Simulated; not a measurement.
# Cs3DyF5, a composed functional: a self-consistent calculation at fixed positions

Program: an electronic-structure code (development build), plane waves with its own PAW datasets. The cell is a crystal's, with a point defect. It was generated, and needn't be a real material.

## Input

Lengths are in Å, energies in eV and positions fractional. Keys for the starting density, mixing and convergence are left out.

```yaml
crystal:
  lattice:
    - [0.067788, 5.060367, 4.9533]
    - [4.900284, 0.046117, 4.974971]
    - [4.798493, 4.980247, 0.147908]
  atoms:
    - { symbol: Cs, position: [0.494976, 0.490525, 0.489989] }
    - { symbol: Dy, position: [0.006767, 0.000616, 0.008861] }
    - { symbol: Cs, position: [0.231635, 0.234161, 0.268899] }
    - { symbol: Cs, position: [0.74858, 0.76782, 0.755428] }
    - { symbol: F, position: [0.757317, 0.202742, 0.248817] }
    - { symbol: F, position: [0.210837, 0.757744, 0.220124] }
    - { symbol: F, position: [0.215472, 0.786546, 0.785693] }
    - { symbol: F, position: [0.748628, 0.22712, 0.796904] }
    - { symbol: F, position: [0.218731, 0.221524, 0.789938] }
kpoints:
  mp_grid: { grid: [3, 3, 3], shift: [0.0, 0.0, 0.5] }
magnetization:
  spin_polarized: false
scf:
  occupations: { method: fermi_dirac, width: 0.0173 }
  lower_state_search: standard
hamiltonian:
  pseudopotentials: { kind: paw }
  xc: { exchange: r2scan, correlation: pbe }
basis:
  ecutwfc: 500
```

## Result

- Free energy: -31730.3075 eV per cell, -3525.5897 eV per atom (its zero depends on the PAW datasets)
- Energy extrapolated to zero smearing: -31730.2913 eV per cell
- Valence electrons: 82
- k-points at the start of the run: 14
- Spin: not polarised

Electrons near each atom are the smooth valence density's integral over a sphere (radii in Å: Cs 1.40, Dy 1.40, F 0.96). The spheres may overlap, only waves up to 11 Å⁻¹ are summed, and the values aren't ionic charges.

| Atom | Electrons |
|---|---|
| Cs 1 | 6.76 |
| Dy 2 | 18.13 |
| Cs 3 | 6.68 |
| Cs 4 | 6.68 |
| F 5 | 6.78 |
| F 6 | 6.78 |
| F 7 | 6.77 |
| F 8 | 6.73 |
| F 9 | 6.77 |

Long-wave Fourier components of the smooth valence density, as its integral over the cell times exp(-iG·r), in electrons:

| h k l | d, Å | Re | Im |
|---|---|---|---|
| 1 1 1 | 5.758 | 16.7 | -8.74 |
| 0 1 0 | 5.689 | 17.9 | -6.81 |
| 1 0 0 | 5.649 | 15.9 | -7.01 |
| 0 0 1 | 5.529 | 16.4 | 4.84 |
| 1 0 1 | 4.996 | 18.1 | -2.47 |
| 1 1 0 | 4.887 | 30.5 | 0.63 |
| 0 1 1 | 4.813 | 18.1 | 1.03 |
| 2 1 1 | 3.539 | 21.0 | -4.42 |
| 1 2 1 | 3.491 | 20.7 | -1.09 |
| 1 -1 0 | 3.479 | 8.82 | -1.53 |
| 1 1 2 | 3.453 | 9.46 | -2.44 |
| 0 1 -1 | 3.449 | 20.2 | -0.72 |
| 1 0 -1 | 3.371 | 19.6 | -1.53 |
| 2 1 2 | 3.021 | 6.86 | -10.2 |

This state isn't known to be the ground state.
